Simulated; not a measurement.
# Cd2F4, Hartree-Fock: a self-consistent calculation at fixed positions

Program: an electronic-structure code (development build), plane waves with its own PAW datasets. The cell is strained, with displaced atoms. It was generated, and needn't be a real material.

## Input

Lengths are in Å, energies in eV and positions fractional. Keys for the starting density, mixing and convergence are left out.

```yaml
crystal:
  lattice:
    - [-2.732616, 5.463712, 2.730658]
    - [2.730928, -0.00106, 2.73109]
    - [2.730093, 2.730707, -0.000225]
  atoms:
    - { symbol: Cd, position: [0.985163, 0.968293, 0.051217] }
    - { symbol: Cd, position: [0.479481, 0.508662, 0.947261] }
    - { symbol: F, position: [0.061923, 0.304332, 0.346927] }
    - { symbol: F, position: [0.599273, 0.915936, 0.279307] }
    - { symbol: F, position: [0.34672, 0.044943, 0.809015] }
    - { symbol: F, position: [0.913002, 0.655395, 0.710668] }
kpoints:
  mp_grid: { grid: [2, 3, 4], shift: [0, 0, 0] }
magnetization:
  spin_polarized: false
scf:
  occupations: { method: fermi_dirac }
hamiltonian:
  pseudopotentials: { kind: paw }
  xc: hf
basis:
  ecutwfc: 420
```

## Result

The hybrid ran on the mesh above. Its free energy and density were then corrected to a 3×6×6 mesh, by adding the change that a PBE run showed between the two meshes.

- Free energy: -19595.8528 eV per cell, -3265.9755 eV per atom (its zero depends on the PAW datasets)
- Valence electrons: 68
- k-points at the start of the run: 14
- Spin: not polarised

Electrons near each atom are the smooth valence density's integral over a sphere (radii in Å: Cd 1.40, F 0.96). The spheres may overlap, only waves up to 11 Å⁻¹ are summed, and the values aren't ionic charges.

| Atom | Electrons |
|---|---|
| Cd 1 | 18.53 |
| Cd 2 | 18.41 |
| F 3 | 6.87 |
| F 4 | 6.85 |
| F 5 | 6.86 |
| F 6 | 6.87 |

Long-wave Fourier components of the smooth valence density, as its integral over the cell times exp(-iG·r), in electrons:

| h k l | d, Å | Re | Im |
|---|---|---|---|
| 1 0 0 | 6.308 | 2.91 | -1.28 |
| 0 1 0 | 3.294 | 5.22 | 4.24 |
| 1 0 1 | 3.294 | -0.51 | -9.40 |
| 0 1 1 | 3.293 | -1.36 | -6.09 |
| 1 -1 0 | 3.155 | 23.3 | 0.86 |
| 2 0 0 | 3.154 | 33.7 | 7.14 |
| 0 0 1 | 3.153 | 22.6 | 0.67 |
| 1 1 1 | 3.153 | 27.6 | 5.06 |
| 2 0 1 | 2.732 | 2.03 | 4.93 |
| 1 1 0 | 2.731 | 6.85 | -0.01 |
| 1 -1 -1 | 2.731 | 5.54 | -3.72 |
| 2 -1 0 | 2.507 | 1.09 | -4.51 |
| 1 0 -1 | 2.506 | -7.33 | 3.93 |
| 2 1 1 | 2.506 | -4.47 | -6.63 |

This state isn't known to be the ground state.
